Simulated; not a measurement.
# Pt4Al4Ca4, PBE: a self-consistent calculation at fixed positions

Program: an electronic-structure code (development build), plane waves with its own PAW datasets. The cell is disordered. It was generated, and needn't be a real material.

## Input

Lengths are in Å, energies in eV and positions fractional. Keys for the starting density, mixing and convergence are left out.

```yaml
crystal:
  lattice:
    - [6.981219, -0.214931, 0.070343]
    - [-1.717179, 6.33692, -0.639999]
    - [0.142645, 1.290591, 6.047771]
  atoms:
    - { symbol: Pt, position: [0.159735, 0.180873, 0.806525] }
    - { symbol: Pt, position: [0.357581, 0.727725, 0.452929] }
    - { symbol: Pt, position: [0.982631, 0.712113, 0.693141] }
    - { symbol: Pt, position: [0.012963, 0.387573, 0.478519] }
    - { symbol: Al, position: [0.902783, 0.357111, 0.958933] }
    - { symbol: Al, position: [0.508933, 0.543409, 0.771748] }
    - { symbol: Al, position: [0.467883, 0.223011, 0.543662] }
    - { symbol: Al, position: [0.242053, 0.397386, 0.138757] }
    - { symbol: Ca, position: [0.734222, 0.999647, 0.716318] }
    - { symbol: Ca, position: [0.993888, 0.976665, 0.271972] }
    - { symbol: Ca, position: [0.314978, 0.834049, 0.984917] }
    - { symbol: Ca, position: [0.659574, 0.547471, 0.200773] }
kpoints:
  mp_grid: { grid: [3, 3, 3], shift: [0.0, 0.0, 0.0] }
magnetization:
  spin_polarized: false
scf:
  occupations: { method: fermi_dirac }
  lower_state_search: "off"
hamiltonian:
  pseudopotentials: { kind: paw }
  xc: pbe
basis:
  ecutwfc: 420
```

## Result

- Free energy: -59512.0379 eV per cell, -4959.3365 eV per atom (its zero depends on the PAW datasets)
- Energy extrapolated to zero smearing: -59511.9341 eV per cell
- Valence electrons: 124
- k-points at the start of the run: 14
- Spin: not polarised

Electrons near each atom are the smooth valence density's integral over a sphere (radii in Å: Pt 1.40, Al 1.40, Ca 1.40). The spheres may overlap, only waves up to 11 Å⁻¹ are summed, and the values aren't ionic charges.

| Atom | Electrons |
|---|---|
| Pt 1 | 17.02 |
| Pt 2 | 16.84 |
| Pt 3 | 16.88 |
| Pt 4 | 16.93 |
| Al 5 | 2.09 |
| Al 6 | 2.06 |
| Al 7 | 1.95 |
| Al 8 | 2.23 |
| Ca 9 | 8.63 |
| Ca 10 | 8.50 |
| Ca 11 | 8.57 |
| Ca 12 | 8.57 |

Long-wave Fourier components of the smooth valence density, as its integral over the cell times exp(-iG·r), in electrons:

| h k l | d, Å | Re | Im |
|---|---|---|---|
| 1 0 0 | 6.672 | 28.0 | -18.9 |
| 0 1 0 | 6.272 | -3.14 | 13.0 |
| 0 0 1 | 6.144 | -21.4 | 17.3 |
| 1 -1 0 | 5.440 | -1.67 | 10.5 |
| 0 1 1 | 4.658 | 17.0 | 3.90 |
| 1 0 1 | 4.657 | -5.77 | 16.2 |
| 1 0 -1 | 4.394 | -15.0 | -14.4 |
| 1 -1 -1 | 4.178 | 13.0 | -17.6 |
| 0 1 -1 | 4.162 | 8.70 | -17.5 |
| 1 1 0 | 4.017 | 0.83 | -17.2 |
| 1 -1 1 | 3.976 | 21.2 | -12.6 |
| 1 1 1 | 3.540 | -11.1 | -22.9 |
| 2 -1 0 | 3.389 | 13.4 | -0.96 |
| 2 0 0 | 3.336 | 10.2 | 0.55 |

This state isn't known to be the ground state.
